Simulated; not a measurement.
# PbVO3, HSE06: a self-consistent calculation at fixed positions

Program: an electronic-structure code (development build), plane waves with its own PAW datasets. The cell matches entry 4004042 of the Crystallography Open Database, at 0.995 times its volume per atom.

## Input

Lengths are in Å, energies in eV and positions fractional. Keys for the starting density, mixing and convergence are left out.

```yaml
crystal:
  lattice:
    - [3.79728564, 0.0, 0.0]
    - [0.0, 3.79728564, 0.0]
    - [0.0, 0.0, 4.66865554]
  atoms:
    - { symbol: Pb, position: [0.0, 0.0, 0.0] }
    - { symbol: V, position: [0.5, 0.5, 0.5668], spin: 2.0 }
    - { symbol: O, position: [0.5, 0.5, 0.2102] }
    - { symbol: O, position: [0.5, 0.0, 0.6889] }
    - { symbol: O, position: [0.0, 0.5, 0.6889] }
kpoints:
  mp_grid: { grid: [5, 5, 4], shift: [0, 0, 0] }
magnetization:
  spin_polarized: true
scf:
  occupations: { method: fermi_dirac, width: 0.0535 }
hamiltonian:
  pseudopotentials: { kind: paw }
  xc: hse06
basis:
  ecutwfc: 420
```

## Result

- Free energy: -16525.1033 eV per cell, -3305.0207 eV per atom (its zero depends on the PAW datasets)
- Energy extrapolated to zero smearing: -16525.1033 eV per cell
- Valence electrons: 45
- k-points at the start of the run: 18
- Spin: collinear
- Total spin moment of the cell: about 1.0 μB

Electrons near each atom are the smooth valence density's integral over a sphere (radii in Å: Pb 1.40, V 1.40, O 0.95). The spheres may overlap, only waves up to 11 Å⁻¹ are summed, and the values aren't ionic charges. The spin moments are the program's own, from other spheres that don't overlap.

| Atom | Electrons | Spin moment, μB |
|---|---|---|
| Pb 1 | 11.90 | 0.00 |
| V 2 | 13.38 | 0.73 |
| O 3 | 5.73 | -0.08 |
| O 4 | 5.75 | 0.01 |
| O 5 | 5.75 | 0.01 |

Long-wave Fourier components of the smooth valence density, as its integral over the cell times exp(-iG·r), in electrons:

| h k l | d, Å | Re | Im |
|---|---|---|---|
| 0 0 1 | 4.669 | -1.86 | 8.96 |
| 0 1 0 | 3.797 | -5.24 | 0.00 |
| 1 0 0 | 3.797 | -5.24 | 0.00 |
| 0 1 1 | 2.946 | 13.6 | 1.01 |
| 0 1 -1 | 2.946 | 13.6 | -1.01 |
| 1 0 1 | 2.946 | 13.6 | 1.01 |
| 1 0 -1 | 2.946 | 13.6 | -1.01 |
| 1 1 0 | 2.685 | 9.87 | 0.00 |
| 1 -1 0 | 2.685 | 9.87 | 0.00 |
| 0 0 2 | 2.334 | 1.47 | -12.0 |
| 1 1 1 | 2.328 | 3.07 | -7.73 |
| 1 1 -1 | 2.328 | 3.07 | 7.73 |
| 1 -1 1 | 2.328 | 3.07 | -7.73 |
| 1 -1 -1 | 2.328 | 3.07 | 7.73 |

This state isn't known to be the ground state. A hybrid can settle in a wrong state on a partly filled d or f shell, so these values are doubtful.
